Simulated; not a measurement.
# Sb4Lu2, r2SCAN: a self-consistent calculation at fixed positions

Program: an electronic-structure code (development build), plane waves with its own PAW datasets. The cell is a known structure type with other elements put in, at an estimated volume, with no exact symmetry. It was generated, and needn't be a real material.

## Input

Lengths are in Å, energies in eV and positions fractional. Keys for the starting density, mixing and convergence are left out.

```yaml
crystal:
  lattice:
    - [-0.03976718, 3.63428639, -0.04771626]
    - [5.23165853, -1.87319844, -0.11723495]
    - [-0.78234414, 1.92222621, -7.43582976]
  atoms:
    - { symbol: Sb, position: [0.175868, 0.258166, 0.955246] }
    - { symbol: Sb, position: [0.846609, 0.732166, 0.040235] }
    - { symbol: Lu, position: [0.857637, 0.397246, 0.687895] }
    - { symbol: Lu, position: [0.160378, 0.607298, 0.310421] }
    - { symbol: Sb, position: [0.602436, 0.808511, 0.610109] }
    - { symbol: Sb, position: [0.386356, 0.194859, 0.396584] }
kpoints:
  mp_grid: { grid: [5, 4, 3], shift: [0.0, 0.0, 0.5] }
magnetization:
  spin_polarized: false
scf:
  occupations: { method: fermi_dirac, width: 0.1353 }
  lower_state_search: "off"
hamiltonian:
  pseudopotentials: { kind: paw }
  xc: r2scan
basis:
  ecutwfc: 500
```

## Result

- Free energy: -55485.3980 eV per cell, -9247.5663 eV per atom (its zero depends on the PAW datasets)
- Energy extrapolated to zero smearing: -55485.2569 eV per cell
- Valence electrons: 110
- k-points at the start of the run: 31
- Spin: not polarised

Electrons near each atom are the smooth valence density's integral over a sphere (radii in Å: Sb 1.40, Lu 1.40). The spheres may overlap, only waves up to 11 Å⁻¹ are summed, and the values aren't ionic charges.

| Atom | Electrons |
|---|---|
| Sb 1 | 13.25 |
| Sb 2 | 13.26 |
| Lu 3 | 23.21 |
| Lu 4 | 23.17 |
| Sb 5 | 13.29 |
| Sb 6 | 13.30 |

Long-wave Fourier components of the smooth valence density, as its integral over the cell times exp(-iG·r), in electrons:

| h k l | d, Å | Re | Im |
|---|---|---|---|
| 0 0 1 | 7.428 | -12.5 | 0.73 |
| 0 1 0 | 5.198 | -27.5 | 0.32 |
| 0 1 -1 | 4.417 | -11.9 | 0.19 |
| 0 1 1 | 4.116 | 19.8 | 0.46 |
| 0 0 2 | 3.714 | -5.07 | 0.00 |
| 1 -1 1 | 3.398 | 19.0 | -2.35 |
| 1 -1 0 | 3.324 | -13.2 | 0.18 |
| 1 0 1 | 3.323 | -17.3 | 1.11 |
| 1 0 0 | 3.322 | 15.9 | -2.42 |
| 0 1 -2 | 3.135 | 8.98 | -1.37 |
| 0 1 2 | 2.920 | 29.5 | -0.47 |
| 1 -1 2 | 2.900 | 40.6 | -0.95 |
| 1 0 2 | 2.809 | 27.0 | -0.92 |
| 1 0 -1 | 2.807 | 38.8 | -0.50 |

This state isn't known to be the ground state.
